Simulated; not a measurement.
# Co5Dy, PBE0: a self-consistent calculation at fixed positions

Program: an electronic-structure code (development build), plane waves with its own PAW datasets. The cell is a known structure type with other elements put in, at an estimated volume. It was generated, and needn't be a real material.

## Input

Lengths are in Å, energies in eV and positions fractional. Keys for the starting density, mixing and convergence are left out.

```yaml
crystal:
  lattice:
    - [4.882308, 0.0, 0.0]
    - [-2.441154, 4.228205, 0.0]
    - [0.0, 0.0, 3.979848]
  atoms:
    - { symbol: Co, position: [0.5, 0.0, 0.5] }
    - { symbol: Co, position: [0.5, 0.5, 0.5] }
    - { symbol: Co, position: [0.0, 0.5, 0.5] }
    - { symbol: Dy, position: [0.0, 0.0, 0.0] }
    - { symbol: Co, position: [0.3333, 0.6667, 0.0] }
    - { symbol: Co, position: [0.6666, 0.3333, 0.0] }
kpoints:
  mp_grid: { grid: [3, 3, 3], shift: [0, 0, 0] }
magnetization:
  spin_polarized: false
scf:
  occupations: { method: fermi_dirac }
hamiltonian:
  pseudopotentials: { kind: paw }
  xc: pbe0
basis:
  ecutwfc: 420
```

## Result

The hybrid ran on the mesh above. Its free energy and density were then corrected to a 4×4×5 mesh, by adding the change that a PBE run showed between the two meshes.

- Free energy: -36213.8140 eV per cell, -6035.6357 eV per atom (its zero depends on the PAW datasets)
- Valence electrons: 105
- Spin: not polarised

Electrons near each atom are the smooth valence density's integral over a sphere (radii in Å: Co 1.39, Dy 1.40). The spheres may overlap, only waves up to 11 Å⁻¹ are summed, and the values aren't ionic charges.

| Atom | Electrons |
|---|---|
| Co 1 | 16.98 |
| Co 2 | 16.99 |
| Co 3 | 16.97 |
| Dy 4 | 17.91 |
| Co 5 | 16.94 |
| Co 6 | 16.94 |

Long-wave Fourier components of the smooth valence density, as its integral over the cell times exp(-iG·r), in electrons:

| h k l | d, Å | Re | Im |
|---|---|---|---|
| 0 1 0 | 4.228 | -13.6 | 0.00 |
| 1 0 0 | 4.228 | -13.6 | 0.00 |
| 1 -1 0 | 4.228 | -13.6 | 0.00 |
| 0 0 1 | 3.980 | 0.80 | 0.00 |
| 0 1 1 | 2.898 | 12.3 | 0.00 |
| 0 1 -1 | 2.898 | 12.3 | 0.00 |
| 1 0 1 | 2.898 | 12.3 | 0.00 |
| 1 0 -1 | 2.898 | 12.3 | 0.00 |
| 1 -1 1 | 2.898 | 12.3 | 0.00 |
| 1 -1 -1 | 2.898 | 12.3 | 0.00 |
| 1 1 0 | 2.441 | 21.7 | 0.01 |
| 1 -2 0 | 2.441 | 21.7 | 0.01 |
| 2 -1 0 | 2.441 | 21.7 | 0.01 |
| 0 2 0 | 2.114 | 29.2 | 0.00 |

This state isn't known to be the ground state.
